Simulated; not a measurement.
# Se8La4Ru4, a composed functional: a self-consistent calculation at fixed positions

Program: an electronic-structure code (development build), plane waves with its own PAW datasets. The cell is a known structure type with other elements put in, at an estimated volume. It was generated, and needn't be a real material.

## Input

Lengths are in Å, energies in eV and positions fractional. Keys for the starting density, mixing and convergence are left out.

```yaml
crystal:
  lattice:
    - [6.760191, 0.0, 0.0]
    - [0.0, 7.521608, 0.0]
    - [-0.942044, 0.0, 7.08574]
  atoms:
    - { symbol: Se, position: [0.58664, 0.27418, 0.00057] }
    - { symbol: Se, position: [0.41336, 0.77418, 0.49943] }
    - { symbol: Se, position: [0.41336, 0.72582, 0.99943] }
    - { symbol: Se, position: [0.58664, 0.22582, 0.50057] }
    - { symbol: La, position: [0.30828, 0.04995, 0.19935] }
    - { symbol: La, position: [0.69172, 0.54995, 0.30065] }
    - { symbol: La, position: [0.69172, 0.95005, 0.80065] }
    - { symbol: La, position: [0.30828, 0.45005, 0.69935] }
    - { symbol: Se, position: [0.09587, 0.38951, 0.27735] }
    - { symbol: Se, position: [0.90413, 0.88951, 0.22265] }
    - { symbol: Se, position: [0.90413, 0.61049, 0.72265] }
    - { symbol: Se, position: [0.09587, 0.11049, 0.77735] }
    - { symbol: Ru, position: [0.072, 0.6621, 0.0522] }
    - { symbol: Ru, position: [0.928, 0.1621, 0.4478] }
    - { symbol: Ru, position: [0.928, 0.3379, 0.9478] }
    - { symbol: Ru, position: [0.072, 0.8379, 0.5522] }
kpoints:
  mp_grid: { grid: [3, 3, 3], shift: [0.0, 0.5, 0.5] }
magnetization:
  spin_polarized: false
scf:
  occupations: { method: fermi_dirac, width: 0.0197 }
  lower_state_search: "off"
hamiltonian:
  pseudopotentials: { kind: paw }
  xc: { exchange: { rpw86: 0.71, slater: 0.29 }, correlation: vwn5 }
basis:
  ecutwfc: 420
```

## Result

- Free energy: -92762.7672 eV per cell, -5797.6730 eV per atom (its zero depends on the PAW datasets)
- Energy extrapolated to zero smearing: -92762.7622 eV per cell
- Valence electrons: 236
- k-points at the start of the run: 10
- Spin: not polarised

Electrons near each atom are the smooth valence density's integral over a sphere (radii in Å: Se 1.40, La 1.40, Ru 1.40). The spheres may overlap, only waves up to 11 Å⁻¹ are summed, and the values aren't ionic charges.

| Atom | Electrons |
|---|---|
| Se 1 | 15.31 |
| Se 2 | 15.31 |
| Se 3 | 15.31 |
| Se 4 | 15.31 |
| La 5 | 8.26 |
| La 6 | 8.26 |
| La 7 | 8.26 |
| La 8 | 8.26 |
| Se 9 | 15.29 |
| Se 10 | 15.29 |
| Se 11 | 15.29 |
| Se 12 | 15.29 |
| Ru 13 | 15.21 |
| Ru 14 | 15.21 |
| Ru 15 | 15.21 |
| Ru 16 | 15.21 |

Long-wave Fourier components of the smooth valence density, as its integral over the cell times exp(-iG·r), in electrons:

| h k l | d, Å | Re | Im |
|---|---|---|---|
| 1 0 0 | 6.701 | 37.2 | 0.00 |
| 0 1 1 | 5.158 | -18.8 | 0.00 |
| 0 1 -1 | 5.158 | -18.8 | 0.00 |
| 1 1 0 | 5.003 | 19.6 | 0.00 |
| 1 -1 0 | 5.003 | -19.6 | 0.00 |
| 1 1 -1 | 4.291 | -16.8 | 0.00 |
| 1 -1 -1 | 4.291 | -16.8 | 0.00 |
| 1 1 1 | 3.910 | -6.08 | 0.00 |
| 1 -1 1 | 3.910 | -6.08 | 0.00 |
| 0 2 0 | 3.761 | -41.3 | 0.00 |
| 0 0 2 | 3.543 | 21.5 | 0.00 |
| 2 0 0 | 3.351 | 50.6 | 0.00 |
| 0 2 1 | 3.322 | 22.3 | 0.00 |
| 0 2 -1 | 3.322 | -22.3 | 0.00 |

This state isn't known to be the ground state.
